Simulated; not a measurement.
# Ta2O5, PBE with spin-orbit coupling: a self-consistent calculation at fixed positions

Program: an electronic-structure code (development build), plane waves with its own PAW datasets. The cell is strained, with displaced atoms. It was generated, and needn't be a real material.

## Input

Lengths are in Å, energies in eV and positions fractional. Keys for the starting density, mixing and convergence are left out.

```yaml
crystal:
  lattice:
    - [2.65035876, 2.39447168, 0.0128768]
    - [2.64199231, -2.38516855, 0.00925471]
    - [1.82816319, -0.00103109, -5.55463486]
  atoms:
    - { symbol: Ta, position: [0.22431059, 0.21745291, 0.72712937] }
    - { symbol: Ta, position: [0.77424713, 0.7864548, 0.27348347] }
    - { symbol: O, position: [0.35336619, 0.020281, 0.07215658] }
    - { symbol: O, position: [0.97876094, 0.65012167, 0.93372368] }
    - { symbol: O, position: [0.77069845, 0.41125475, 0.67943866] }
    - { symbol: O, position: [0.58658204, 0.22344871, 0.33029725] }
    - { symbol: O, position: [0.19877475, 0.80321038, 0.49443621] }
kpoints:
  mp_grid: { grid: [5, 5, 3], shift: [0.5, 0.5, 0.0] }
magnetization:
  noncollinear: true
  spin_orbit: true
scf:
  occupations: { method: cold, width: 0.022 }
hamiltonian:
  pseudopotentials: { kind: paw_fr }
  xc: pbe
basis:
  ecutwfc: 420
```

## Result

- Free energy: -22747.6940 eV per cell, -3249.6706 eV per atom (its zero depends on the PAW datasets)
- Energy extrapolated to zero smearing: -22747.6940 eV per cell
- Valence electrons: 56
- k-points at the start of the run: 38
- Spin: spinor wavefunctions, with every site's spin moment under 0.01 μB

Electrons near each atom are the smooth valence density's integral over a sphere (radii in Å: Ta 1.40, O 0.95). The spheres may overlap, only waves up to 11 Å⁻¹ are summed, and the values aren't ionic charges.

| Atom | Electrons |
|---|---|
| Ta 1 | 11.76 |
| Ta 2 | 11.97 |
| O 3 | 5.73 |
| O 4 | 5.72 |
| O 5 | 5.94 |
| O 6 | 5.99 |
| O 7 | 5.80 |

Long-wave Fourier components of the smooth valence density, as its integral over the cell times exp(-iG·r), in electrons:

| h k l | d, Å | Re | Im |
|---|---|---|---|
| 0 0 1 | 5.562 | -3.35 | -0.22 |
| 1 0 0 | 3.473 | 2.20 | -0.51 |
| 0 1 0 | 3.460 | 3.42 | 0.55 |
| 1 0 1 | 3.274 | 11.1 | 5.70 |
| 0 1 1 | 3.267 | 11.0 | -5.89 |
| 0 0 2 | 2.781 | -6.39 | 0.44 |
| 1 0 -1 | 2.700 | -6.03 | -7.90 |
| 0 1 -1 | 2.692 | -6.96 | 8.50 |
| 1 1 1 | 2.616 | -1.18 | 0.04 |
| 1 1 0 | 2.517 | -7.94 | 0.17 |
| 1 0 2 | 2.437 | -1.91 | -7.30 |
| 0 1 2 | 2.436 | -2.43 | 7.47 |
| 1 -1 0 | 2.390 | -1.96 | -14.5 |
| 1 1 2 | 2.242 | -3.59 | 0.68 |

This state isn't known to be the ground state.
